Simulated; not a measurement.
# Co2GaCuSe4, PBE: a self-consistent calculation at fixed positions

Program: an electronic-structure code (development build), plane waves with its own PAW datasets. The cell is a known structure type with other elements put in, at an estimated volume. It was generated, and needn't be a real material.

## Input

Lengths are in Å, energies in eV and positions fractional. Keys for the starting density, mixing and convergence are left out.

```yaml
crystal:
  lattice:
    - [0.0, 5.586344, 0.0]
    - [5.586344, 0.0, 0.0]
    - [2.793172, 2.793172, -5.514517]
  atoms:
    - { symbol: Co, position: [0.75, 0.25, 0.5] }
    - { symbol: Co, position: [0.25, 0.75, 0.5] }
    - { symbol: Ga, position: [0.0, 0.0, 0.0] }
    - { symbol: Cu, position: [0.5, 0.5, 0.0] }
    - { symbol: Se, position: [0.62745, 0.62745, 0.25288] }
    - { symbol: Se, position: [0.37255, 0.88033, 0.74712] }
    - { symbol: Se, position: [0.11967, 0.11967, 0.25288] }
    - { symbol: Se, position: [0.88033, 0.37255, 0.74712] }
kpoints:
  mp_grid: { grid: [4, 4, 3], shift: [0.0, 0.0, 0.5] }
magnetization:
  spin_polarized: false
scf:
  occupations: { method: fermi_dirac }
  lower_state_search: "off"
hamiltonian:
  pseudopotentials: { kind: paw }
  xc: pbe
basis:
  ecutwfc: 420
```

## Result

- Free energy: -42538.0485 eV per cell, -5317.2561 eV per atom (its zero depends on the PAW datasets)
- Energy extrapolated to zero smearing: -42537.9073 eV per cell
- Valence electrons: 130
- k-points at the start of the run: 17
- Spin: not polarised

Electrons near each atom are the smooth valence density's integral over a sphere (radii in Å: Co 1.39, Ga 1.40, Cu 1.40, Se 1.40). The spheres may overlap, only waves up to 11 Å⁻¹ are summed, and the values aren't ionic charges.

| Atom | Electrons |
|---|---|
| Co 1 | 16.49 |
| Co 2 | 16.49 |
| Ga 3 | 12.20 |
| Cu 4 | 18.48 |
| Se 5 | 15.10 |
| Se 6 | 15.10 |
| Se 7 | 15.10 |
| Se 8 | 15.10 |

Long-wave Fourier components of the smooth valence density, as its integral over the cell times exp(-iG·r), in electrons:

| h k l | d, Å | Re | Im |
|---|---|---|---|
| 0 0 1 | 5.514 | -3.03 | 0.00 |
| 0 1 0 | 4.984 | -5.06 | 0.00 |
| 0 1 1 | 4.984 | -5.06 | 0.00 |
| 1 0 0 | 4.984 | -5.06 | 0.00 |
| 1 0 1 | 4.984 | -5.06 | 0.00 |
| 1 1 1 | 3.950 | -1.83 | 0.00 |
| 1 -1 0 | 3.950 | -1.83 | 0.00 |
| 1 1 0 | 3.211 | 50.3 | -45.3 |
| 1 1 2 | 3.211 | 50.3 | 45.3 |
| 1 -1 1 | 3.211 | 50.3 | -45.3 |
| 1 -1 -1 | 3.211 | 50.3 | 45.3 |
| 0 1 2 | 3.071 | -6.37 | 0.00 |
| 0 1 -1 | 3.071 | -6.37 | 0.00 |
| 1 0 2 | 3.071 | -6.37 | 0.00 |

This state isn't known to be the ground state.
